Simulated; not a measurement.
# Nd2Ir6, PBE: a self-consistent calculation at fixed positions

Program: an electronic-structure code (development build), plane waves with its own PAW datasets. The cell matches entry 1537687 of the Crystallography Open Database, at 0.961 times its volume per atom.

## Input

Lengths are in Å, energies in eV and positions fractional. Keys for the starting density, mixing and convergence are left out.

```yaml
crystal:
  lattice:
    - [3.78586541, 3.78586541, 0.0]
    - [3.78586541, -3.78586541, 0.0]
    - [0.0, 0.0, 3.78586541]
  atoms:
    - { symbol: Nd, position: [0.0, 0.0, 0.0], spin: 3.0 }
    - { symbol: Nd, position: [0.5, 0.5, 0.0], spin: -3.0 }
    - { symbol: Ir, position: [0.25, 0.75, 0.5], spin: 1.0 }
    - { symbol: Ir, position: [0.75, 0.25, 0.5], spin: -1.0 }
    - { symbol: Ir, position: [0.25, 0.25, 0.5], spin: 1.0 }
    - { symbol: Ir, position: [0.75, 0.75, 0.5], spin: -1.0 }
    - { symbol: Ir, position: [0.0, 0.5, 0.0], spin: 1.0 }
    - { symbol: Ir, position: [0.5, 0.0, 0.0], spin: -1.0 }
  symmetry: { detect: false, time_reversal: true }
kpoints:
  mp_grid: { grid: [4, 4, 5], shift: [0.0, 0.0, 0.5] }
magnetization:
  spin_polarized: true
scf:
  occupations: { method: methfessel_paxton, width: 0.2763 }
  lower_state_search: "off"
hamiltonian:
  pseudopotentials: { kind: paw }
  xc: pbe
basis:
  ecutwfc: 420
```

## Result

- Free energy: -86270.9872 eV per cell, -10783.8734 eV per atom (its zero depends on the PAW datasets)
- Energy extrapolated to zero smearing: -86270.9756 eV per cell
- Valence electrons: 130
- k-points at the start of the run: 42
- Spin: collinear
- Total spin moment of the cell: about 0.0 μB

Electrons near each atom are the smooth valence density's integral over a sphere (radii in Å: Nd 1.40, Ir 1.40). The spheres may overlap, only waves up to 11 Å⁻¹ are summed, and the values aren't ionic charges. The spin moments are the program's own, from other spheres that don't overlap.

| Atom | Electrons | Spin moment, μB |
|---|---|---|
| Nd 1 | 12.67 | 2.24 |
| Nd 2 | 12.67 | -2.24 |
| Ir 3 | 16.60 | 0.00 |
| Ir 4 | 16.60 | 0.00 |
| Ir 5 | 16.60 | 0.00 |
| Ir 6 | 16.60 | 0.00 |
| Ir 7 | 16.60 | 0.00 |
| Ir 8 | 16.60 | 0.00 |

Long-wave Fourier components of the smooth valence density, as the integral over the cell of the density times exp(-iG·r), in electrons:

| h k l | d, Å | Re | Im |
|---|---|---|---|
| 1 1 0 | 3.786 | -6.85 | 0.00 |
| 0 0 1 | 3.786 | -6.85 | 0.00 |
| 1 -1 0 | 3.786 | -6.85 | 0.00 |
| 2 0 0 | 2.677 | -6.49 | 0.00 |
| 0 2 0 | 2.677 | -6.49 | 0.00 |
| 1 1 1 | 2.677 | -6.50 | 0.00 |
| 1 1 -1 | 2.677 | -6.50 | 0.00 |
| 1 -1 1 | 2.677 | -6.50 | 0.00 |
| 1 -1 -1 | 2.677 | -6.50 | 0.00 |
| 0 2 1 | 2.186 | 47.2 | 0.00 |
| 0 2 -1 | 2.186 | 47.2 | 0.00 |
| 2 0 1 | 2.186 | 47.2 | 0.00 |
| 2 0 -1 | 2.186 | 47.2 | 0.00 |
| 2 2 0 | 1.893 | 35.7 | 0.00 |

This state isn't known to be the ground state. An open f shell has many self-consistent states, and a run often ends in a higher one.
